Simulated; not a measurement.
# Yb2Zn2Sn2, a composed functional: a self-consistent calculation at fixed positions

Program: an electronic-structure code (development build), plane waves with its own PAW datasets. The cell is strained, with displaced atoms. It was generated, and needn't be a real material.

## Input

Lengths are in Å, energies in eV and positions fractional. Keys for the starting density, mixing and convergence are left out.

```yaml
crystal:
  lattice:
    - [2.295851, 3.868442, -0.001247]
    - [-2.193513, 3.809357, 0.033086]
    - [-0.05521, 0.02956, 7.374574]
  atoms:
    - { symbol: Yb, position: [0.99061, 0.993707, 0.267257] }
    - { symbol: Yb, position: [0.995549, 0.981306, 0.746208] }
    - { symbol: Zn, position: [0.325038, 0.343257, 0.075903] }
    - { symbol: Zn, position: [0.661234, 0.652991, 0.559623] }
    - { symbol: Sn, position: [0.323363, 0.332219, 0.48198] }
    - { symbol: Sn, position: [0.653566, 0.665363, 0.979544] }
kpoints:
  mp_grid: { grid: [5, 5, 3], shift: [0.0, 0.0, 0.5] }
magnetization:
  spin_polarized: false
scf:
  occupations: { method: gaussian, width: 0.1526 }
  lower_state_search: "off"
hamiltonian:
  pseudopotentials: { kind: paw }
  xc: { exchange: { rpbe: 0.25, b88: 0.75 }, correlation: lda }
basis:
  ecutwfc: 420
```

## Result

- Free energy: -46729.8416 eV per cell, -7788.3069 eV per atom (its zero depends on the PAW datasets)
- Energy extrapolated to zero smearing: -46729.8250 eV per cell
- Valence electrons: 100
- k-points at the start of the run: 38
- Spin: not polarised

Electrons near each atom are the smooth valence density's integral over a sphere (radii in Å: Yb 1.40, Zn 1.40, Sn 1.40). The spheres may overlap, only waves up to 11 Å⁻¹ are summed, and the values aren't ionic charges.

| Atom | Electrons |
|---|---|
| Yb 1 | 22.18 |
| Yb 2 | 22.17 |
| Zn 3 | 11.45 |
| Zn 4 | 11.49 |
| Sn 5 | 12.62 |
| Sn 6 | 12.55 |

Long-wave Fourier components of the smooth valence density, as its integral over the cell times exp(-iG·r), in electrons:

| h k l | d, Å | Re | Im |
|---|---|---|---|
| 0 0 1 | 7.374 | -3.41 | -0.73 |
| 1 0 0 | 3.920 | 18.0 | 0.49 |
| 1 1 0 | 3.838 | 18.9 | 3.31 |
| 0 1 0 | 3.830 | 16.5 | 2.73 |
| 0 0 2 | 3.687 | -5.23 | -6.40 |
| 1 0 -1 | 3.474 | 5.31 | 1.18 |
| 1 0 1 | 3.448 | -10.7 | 1.22 |
| 0 1 1 | 3.423 | -11.6 | 2.29 |
| 1 1 1 | 3.416 | 6.11 | -0.42 |
| 1 1 -1 | 3.393 | -9.49 | -2.02 |
| 0 1 -1 | 3.375 | 7.40 | 1.59 |
| 1 0 -2 | 2.698 | -41.5 | -7.62 |
| 0 1 2 | 2.679 | -44.4 | 5.90 |
| 1 0 2 | 2.674 | -44.0 | 5.47 |

This state isn't known to be the ground state.
